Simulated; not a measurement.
# O3Au2Bi2, PBEsol with spin-orbit coupling: a self-consistent calculation at fixed positions

Program: an electronic-structure code (development build), plane waves with its own PAW datasets. The cell is a crystal's, with a point defect. It was generated, and needn't be a real material.

## Input

Lengths are in Å, energies in eV and positions fractional. Keys for the starting density, mixing and convergence are left out.

```yaml
crystal:
  lattice:
    - [3.236611, -0.014414, 0.004532]
    - [-1.630788, 2.77482, -0.009185]
    - [0.019407, -0.034212, 13.384045]
  atoms:
    - { symbol: O, position: [0.331357, 0.662825, 0.077575] }
    - { symbol: O, position: [0.317328, 0.658233, 0.426502] }
    - { symbol: O, position: [0.643265, 0.336703, 0.925326] }
    - { symbol: Au, position: [0.339571, 0.654337, 0.243916] }
    - { symbol: Au, position: [0.683649, 0.338291, 0.749608] }
    - { symbol: Bi, position: [0.985242, 0.967483, 0.001988] }
    - { symbol: Bi, position: [0.994529, 0.985763, 0.498366] }
kpoints:
  mp_grid: { grid: [6, 6, 2], shift: [0.5, 0.0, 0.5] }
magnetization:
  noncollinear: true
  spin_orbit: true
scf:
  occupations: { method: methfessel_paxton, width: 0.1492 }
hamiltonian:
  pseudopotentials: { kind: paw_fr }
  xc: pbesol
basis:
  ecutwfc: 420
```

## Result

- Free energy: -52326.0941 eV per cell, -7475.1563 eV per atom (its zero depends on the PAW datasets)
- Energy extrapolated to zero smearing: -52326.0932 eV per cell
- Valence electrons: 86
- k-points at the start of the run: 36
- Spin: spinor wavefunctions, with every site's spin moment under 0.01 μB

Electrons near each atom are the smooth valence density's integral over a sphere (radii in Å: O 0.95, Au 1.40, Bi 1.40). The spheres may overlap, only waves up to 11 Å⁻¹ are summed, and the values aren't ionic charges.

| Atom | Electrons |
|---|---|
| O 1 | 5.78 |
| O 2 | 5.74 |
| O 3 | 5.77 |
| Au 4 | 17.61 |
| Au 5 | 17.56 |
| Bi 6 | 13.42 |
| Bi 7 | 13.15 |

Long-wave Fourier components of the smooth valence density, as its integral over the cell times exp(-iG·r), in electrons:

| h k l | d, Å | Re | Im |
|---|---|---|---|
| 0 0 1 | 13.384 | 5.85 | -3.01 |
| 0 0 2 | 6.692 | 1.24 | 2.88 |
| 0 0 3 | 4.461 | -1.10 | -5.91 |
| 0 0 4 | 3.346 | 38.5 | 6.56 |
| 1 -1 0 | 2.805 | -1.82 | 3.05 |
| 1 0 0 | 2.783 | -2.21 | -2.49 |
| 0 1 0 | 2.768 | -4.28 | 5.24 |
| 1 -1 1 | 2.748 | 22.5 | -4.05 |
| 1 -1 -1 | 2.743 | -25.0 | -2.73 |
| 1 0 -1 | 2.725 | 20.8 | 1.36 |
| 1 0 1 | 2.725 | -26.4 | 4.84 |
| 0 1 -1 | 2.713 | -24.7 | -3.28 |
| 0 1 1 | 2.708 | 20.4 | -0.71 |
| 0 0 5 | 2.677 | -1.34 | -3.38 |

This state isn't known to be the ground state.
